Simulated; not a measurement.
# AlSi, PBE: a self-consistent calculation at fixed positions

Program: an electronic-structure code (development build), plane waves with its own PAW datasets. The cell is a known structure type with other elements put in, at an estimated volume. It was generated, and needn't be a real material.

## Input

Lengths are in Å, energies in eV and positions fractional. Keys for the starting density, mixing and convergence are left out.

```yaml
crystal:
  lattice:
    - [0.0, 2.733933, 2.733933]
    - [2.733933, 0.0, 2.733933]
    - [2.733933, 2.733933, 0.0]
  atoms:
    - { symbol: Al, position: [0.0, 0.0, 0.0] }
    - { symbol: Si, position: [0.25, 0.25, 0.25] }
kpoints:
  mp_grid: { grid: [6, 6, 6], shift: [0.0, 0.0, 0.0] }
magnetization:
  spin_polarized: false
scf:
  occupations: { method: gaussian, width: 0.1331 }
  lower_state_search: "off"
hamiltonian:
  pseudopotentials: { kind: paw }
  xc: pbe
basis:
  ecutwfc: 420
```

## Result

- Free energy: -1172.2832 eV per cell, -586.1416 eV per atom (its zero depends on the PAW datasets)
- Energy extrapolated to zero smearing: -1172.2746 eV per cell
- Valence electrons: 7
- k-points at the start of the run: 16
- Spin: not polarised

Electrons near each atom are the smooth valence density's integral over a sphere (radii in Å: Al 1.40, Si 1.40). The spheres may overlap, only waves up to 11 Å⁻¹ are summed, and the values aren't ionic charges.

| Atom | Electrons |
|---|---|
| Al 1 | 2.40 |
| Si 2 | 3.49 |

Long-wave Fourier components of the smooth valence density, as its integral over the cell times exp(-iG·r), in electrons:

| h k l | d, Å | Re | Im |
|---|---|---|---|
| 0 0 1 | 3.157 | 0.62 | -1.27 |
| 0 1 0 | 3.157 | 0.62 | -1.27 |
| 1 0 0 | 3.157 | 0.62 | -1.27 |
| 1 1 1 | 3.157 | 0.62 | 1.27 |
| 0 1 1 | 2.734 | -0.48 | 0.00 |
| 1 0 1 | 2.734 | -0.48 | 0.00 |
| 1 1 0 | 2.734 | -0.48 | 0.00 |
| 0 1 -1 | 1.933 | -0.15 | 0.00 |
| 1 0 -1 | 1.933 | -0.15 | 0.00 |
| 1 1 2 | 1.933 | -0.15 | 0.00 |
| 1 2 1 | 1.933 | -0.15 | 0.00 |
| 1 -1 0 | 1.933 | -0.15 | 0.00 |
| 2 1 1 | 1.933 | -0.15 | 0.00 |
| 0 1 2 | 1.649 | -0.20 | -0.21 |

This state isn't known to be the ground state.
